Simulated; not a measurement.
# O4Y2Na2, PBE: a self-consistent calculation at fixed positions

Program: an electronic-structure code (development build), plane waves with its own PAW datasets. The cell is a known structure type with other elements put in, at an estimated volume. It was generated, and needn't be a real material.

## Input

Lengths are in Å, energies in eV and positions fractional. Keys for the starting density, mixing and convergence are left out.

```yaml
crystal:
  lattice:
    - [0.0, 4.649691, 0.0]
    - [4.649691, 0.0, 0.0]
    - [2.324846, 2.324846, -5.247127]
  atoms:
    - { symbol: O, position: [0.219, 0.219, 0.562] }
    - { symbol: O, position: [0.969, 0.469, 0.062] }
    - { symbol: O, position: [0.531, 0.031, 0.938] }
    - { symbol: O, position: [0.781, 0.781, 0.438] }
    - { symbol: "Y", position: [0.0, 0.0, 0.0] }
    - { symbol: "Y", position: [0.75, 0.25, 0.5] }
    - { symbol: Na, position: [0.5, 0.5, 0.0] }
    - { symbol: Na, position: [0.25, 0.75, 0.5] }
kpoints:
  mp_grid: { grid: [4, 4, 4], shift: [0.0, 0.0, 0.5] }
magnetization:
  spin_polarized: false
scf:
  occupations: { method: methfessel_paxton, width: 0.0257 }
  lower_state_search: "off"
hamiltonian:
  pseudopotentials: { kind: paw }
  xc: pbe
basis:
  ecutwfc: 420
```

## Result

- Free energy: -12952.3573 eV per cell, -1619.0447 eV per atom (its zero depends on the PAW datasets)
- Energy extrapolated to zero smearing: -12952.3573 eV per cell
- Valence electrons: 64
- k-points at the start of the run: 11
- Spin: not polarised

Electrons near each atom are the smooth valence density's integral over a sphere (radii in Å: O 0.95, Y 1.40, Na 1.40). The spheres may overlap, only waves up to 11 Å⁻¹ are summed, and the values aren't ionic charges.

| Atom | Electrons |
|---|---|
| O 1 | 5.67 |
| O 2 | 5.67 |
| O 3 | 5.67 |
| O 4 | 5.67 |
| Y 5 | 8.98 |
| Y 6 | 8.98 |
| Na 7 | 8.48 |
| Na 8 | 8.48 |

Long-wave Fourier components of the smooth valence density, as the integral over the cell of the density times exp(-iG·r), in electrons:

| h k l | d, Å | Re | Im |
|---|---|---|---|
| 0 1 1 | 4.251 | 1.78 | 1.78 |
| 1 0 1 | 4.251 | 1.78 | -1.78 |
| 0 1 0 | 4.251 | 1.78 | -1.78 |
| 1 0 0 | 4.251 | 1.78 | 1.78 |
| 0 1 2 | 2.795 | -6.47 | 6.47 |
| 1 0 2 | 2.795 | -6.47 | -6.47 |
| 0 1 -1 | 2.795 | -6.47 | -6.47 |
| 1 0 -1 | 2.795 | -6.47 | 6.47 |
| 1 1 2 | 2.786 | 6.54 | 0.00 |
| 1 -1 1 | 2.786 | 6.54 | 0.00 |
| 1 -1 -1 | 2.786 | 6.54 | 0.00 |
| 1 1 0 | 2.786 | 6.54 | 0.00 |
| 0 0 2 | 2.624 | 33.4 | 0.00 |
| 0 2 1 | 2.325 | 34.1 | 0.00 |

This state isn't known to be the ground state.
